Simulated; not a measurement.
# Co2V4O8, r2SCAN: a self-consistent calculation at fixed positions

Program: an electronic-structure code (development build), plane waves with its own PAW datasets. The cell is a known structure type with other elements put in, at an estimated volume. It was generated, and needn't be a real material.

## Input

Lengths are in Å, energies in eV and positions fractional. Keys for the starting density, mixing and convergence are left out.

```yaml
crystal:
  lattice:
    - [0.0, 4.14093413, 4.14093413]
    - [4.14093413, 0.0, 4.14093413]
    - [4.14093413, 4.14093413, 0.0]
  atoms:
    - { symbol: Co, position: [0.125, 0.125, 0.125] }
    - { symbol: Co, position: [0.875, 0.875, 0.875] }
    - { symbol: V, position: [0.5, 0.5, 0.5] }
    - { symbol: V, position: [0.0, 0.5, 0.5] }
    - { symbol: V, position: [0.5, 0.5, 0.0] }
    - { symbol: V, position: [0.5, 0.0, 0.5] }
    - { symbol: O, position: [0.2607, 0.2607, 0.2607] }
    - { symbol: O, position: [0.2821, 0.7393, 0.7393] }
    - { symbol: O, position: [0.2607, 0.2607, 0.7179] }
    - { symbol: O, position: [0.7393, 0.2821, 0.7393] }
    - { symbol: O, position: [0.7179, 0.2607, 0.2607] }
    - { symbol: O, position: [0.7393, 0.7393, 0.7393] }
    - { symbol: O, position: [0.2607, 0.7179, 0.2607] }
    - { symbol: O, position: [0.7393, 0.7393, 0.2821] }
kpoints:
  mp_grid: { grid: [4, 4, 4], shift: [0.0, 0.0, 0.0] }
magnetization:
  spin_polarized: false
scf:
  occupations: { method: fermi_dirac, width: 0.0115 }
  lower_state_search: "off"
hamiltonian:
  pseudopotentials: { kind: paw }
  xc: r2scan
basis:
  ecutwfc: 500
```

## Result

- Free energy: -26485.1651 eV per cell, -1891.7975 eV per atom (its zero depends on the PAW datasets)
- Energy extrapolated to zero smearing: -26485.1593 eV per cell
- Valence electrons: 134
- k-points at the start of the run: 8
- Spin: not polarised

Electrons near each atom are the smooth valence density's integral over a sphere (radii in Å: Co 1.39, V 1.40, O 0.95). The spheres may overlap, only waves up to 11 Å⁻¹ are summed, and the values aren't ionic charges.

| Atom | Electrons |
|---|---|
| Co 1 | 16.94 |
| Co 2 | 16.94 |
| V 3 | 13.06 |
| V 4 | 13.06 |
| V 5 | 13.06 |
| V 6 | 13.06 |
| O 7 | 5.80 |
| O 8 | 5.80 |
| O 9 | 5.80 |
| O 10 | 5.80 |
| O 11 | 5.80 |
| O 12 | 5.80 |
| O 13 | 5.80 |
| O 14 | 5.80 |

Long-wave Fourier components of the smooth valence density, as its integral over the cell times exp(-iG·r), in electrons:

| h k l | d, Å | Re | Im |
|---|---|---|---|
| 0 0 1 | 4.782 | -4.39 | 0.00 |
| 0 1 0 | 4.782 | -4.39 | 0.00 |
| 1 0 0 | 4.782 | -4.39 | 0.00 |
| 1 1 1 | 4.782 | 4.39 | 0.00 |
| 0 1 -1 | 2.928 | 25.4 | 0.00 |
| 1 0 -1 | 2.928 | 25.4 | 0.00 |
| 1 1 2 | 2.928 | -25.4 | 0.00 |
| 1 2 1 | 2.928 | -25.4 | 0.00 |
| 1 -1 0 | 2.928 | 25.4 | 0.00 |
| 2 1 1 | 2.928 | -25.4 | 0.00 |
| 1 1 -1 | 2.497 | 29.3 | 0.00 |
| 1 2 0 | 2.497 | -29.3 | 0.00 |
| 2 1 0 | 2.497 | -29.3 | 0.00 |
| 2 2 1 | 2.497 | -29.3 | 0.00 |

This state isn't known to be the ground state.
